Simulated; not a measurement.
# Zn2Mg6, r2SCAN: a self-consistent calculation at fixed positions

Program: an electronic-structure code (development build), plane waves with its own PAW datasets. The cell is a known structure type with other elements put in, then strained and with its atoms displaced. It was generated, and needn't be a real material.

## Input

Lengths are in Å, energies in eV and positions fractional. Keys for the starting density, mixing and convergence are left out.

```yaml
crystal:
  lattice:
    - [5.988808, -0.003024, -0.003137]
    - [-2.997023, 5.18902, -0.001175]
    - [-0.002522, -0.002547, 4.813664]
  atoms:
    - { symbol: Zn, position: [0.331713, 0.660693, 0.263794] }
    - { symbol: Zn, position: [0.671143, 0.341365, 0.747297] }
    - { symbol: Mg, position: [0.841531, 0.658196, 0.235954] }
    - { symbol: Mg, position: [0.166593, 0.828644, 0.734584] }
    - { symbol: Mg, position: [0.340642, 0.163548, 0.255576] }
    - { symbol: Mg, position: [0.177786, 0.333054, 0.755075] }
    - { symbol: Mg, position: [0.819957, 0.159988, 0.269179] }
    - { symbol: Mg, position: [0.677614, 0.824452, 0.750709] }
kpoints:
  mp_grid: { grid: [4, 4, 4], shift: [0.0, 0.0, 0.0] }
magnetization:
  spin_polarized: false
scf:
  occupations: { method: tetrahedron }
  lower_state_search: "off"
hamiltonian:
  pseudopotentials: { kind: paw }
  xc: r2scan
basis:
  ecutwfc: 500
```

## Result

- Free energy: -18209.8969 eV per cell, -2276.2371 eV per atom (its zero depends on the PAW datasets)
- Valence electrons: 84
- k-points at the start of the run: 36
- Spin: not polarised

Electrons near each atom are the smooth valence density's integral over a sphere (radii in Å: Zn 1.40, Mg 1.40). The spheres may overlap, only waves up to 11 Å⁻¹ are summed, and the values aren't ionic charges.

| Atom | Electrons |
|---|---|
| Zn 1 | 11.22 |
| Zn 2 | 11.24 |
| Mg 3 | 8.98 |
| Mg 4 | 8.97 |
| Mg 5 | 8.96 |
| Mg 6 | 8.95 |
| Mg 7 | 8.96 |
| Mg 8 | 8.97 |

Long-wave Fourier components of the smooth valence density, as its integral over the cell times exp(-iG·r), in electrons:

| h k l | d, Å | Re | Im |
|---|---|---|---|
| 1 -1 0 | 5.189 | -1.83 | -1.65 |
| 0 1 0 | 5.188 | -3.25 | 0.46 |
| 1 0 0 | 5.184 | -2.13 | 0.40 |
| 0 0 1 | 4.814 | -2.17 | 0.09 |
| 0 1 -1 | 3.530 | -3.06 | 0.92 |
| 1 0 -1 | 3.530 | 3.07 | 0.29 |
| 1 -1 -1 | 3.530 | -1.23 | -3.30 |
| 1 -1 1 | 3.528 | 4.52 | 1.58 |
| 0 1 1 | 3.527 | 1.17 | -0.54 |
| 1 0 1 | 3.525 | -2.45 | 1.65 |
| 1 -2 0 | 2.996 | 2.69 | 0.24 |
| 2 -1 0 | 2.994 | 2.83 | -0.83 |
| 1 1 0 | 2.994 | 2.67 | 1.59 |
| 2 -2 0 | 2.595 | -26.8 | 2.30 |

This state isn't known to be the ground state.
